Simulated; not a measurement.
# PbBr2, PBE: a self-consistent calculation at fixed positions

Program: an electronic-structure code (development build), plane waves with its own PAW datasets. The cell is a known structure type with other elements put in, at an estimated volume. It was generated, and needn't be a real material. It carries a charge of -1 e.

## Input

Lengths are in Å, energies in eV and positions fractional. Keys for the starting density, mixing and convergence are left out.

```yaml
crystal:
  lattice:
    - [4.179724, 0.0, 0.0]
    - [-2.089862, 3.619751, 0.0]
    - [0.0, 0.0, 6.40218]
  atoms:
    - { symbol: Pb, position: [0.0, 0.0, 0.0], spin: 0.3333 }
    - { symbol: Br, position: [0.33333, 0.66667, 0.265], spin: 0.3333 }
    - { symbol: Br, position: [0.66667, 0.33333, 0.735], spin: 0.3333 }
kpoints:
  mp_grid: { grid: [5, 5, 3], shift: [0.0, 0.0, 0.0] }
magnetization:
  spin_polarized: true
scf:
  occupations: { method: fermi_dirac, width: 0.0643 }
hamiltonian:
  pseudopotentials: { kind: paw }
  xc: pbe
basis:
  ecutwfc: 420
total_charge: -1.0
```

## Result

- Free energy: -17467.6565 eV per cell, -5822.5522 eV per atom (its zero depends on the PAW datasets)
- Energy extrapolated to zero smearing: -17467.6444 eV per cell
- Valence electrons: 29
- k-points at the start of the run: 12
- Spin: collinear, with every site's spin moment under 0.01 μB

Electrons near each atom are the smooth valence density's integral over a sphere (radii in Å: Pb 1.40, Br 1.40). The spheres may overlap, only waves up to 11 Å⁻¹ are summed, and the values aren't ionic charges.

| Atom | Electrons |
|---|---|
| Pb 1 | 12.09 |
| Br 2 | 6.17 |
| Br 3 | 6.17 |

Long-wave Fourier components of the smooth valence density, as the integral over the cell of the density times exp(-iG·r), in electrons:

| h k l | d, Å | Re | Im |
|---|---|---|---|
| 0 0 1 | 6.402 | 10.7 | 0.00 |
| 1 0 0 | 3.620 | 5.03 | 0.00 |
| 1 -1 0 | 3.620 | 5.03 | 0.00 |
| 0 1 0 | 3.620 | 5.03 | 0.00 |
| 0 0 2 | 3.201 | 1.57 | 0.00 |
| 1 0 1 | 3.151 | 2.73 | 0.00 |
| 1 0 -1 | 3.151 | 13.5 | 0.00 |
| 1 -1 1 | 3.151 | 13.5 | 0.00 |
| 1 -1 -1 | 3.151 | 2.73 | 0.00 |
| 0 1 1 | 3.151 | 13.5 | 0.00 |
| 0 1 -1 | 3.151 | 2.73 | 0.00 |
| 0 1 2 | 2.398 | 6.87 | 0.00 |
| 0 1 -2 | 2.398 | 7.79 | 0.00 |
| 1 0 2 | 2.398 | 7.79 | 0.00 |

This state isn't known to be the ground state.
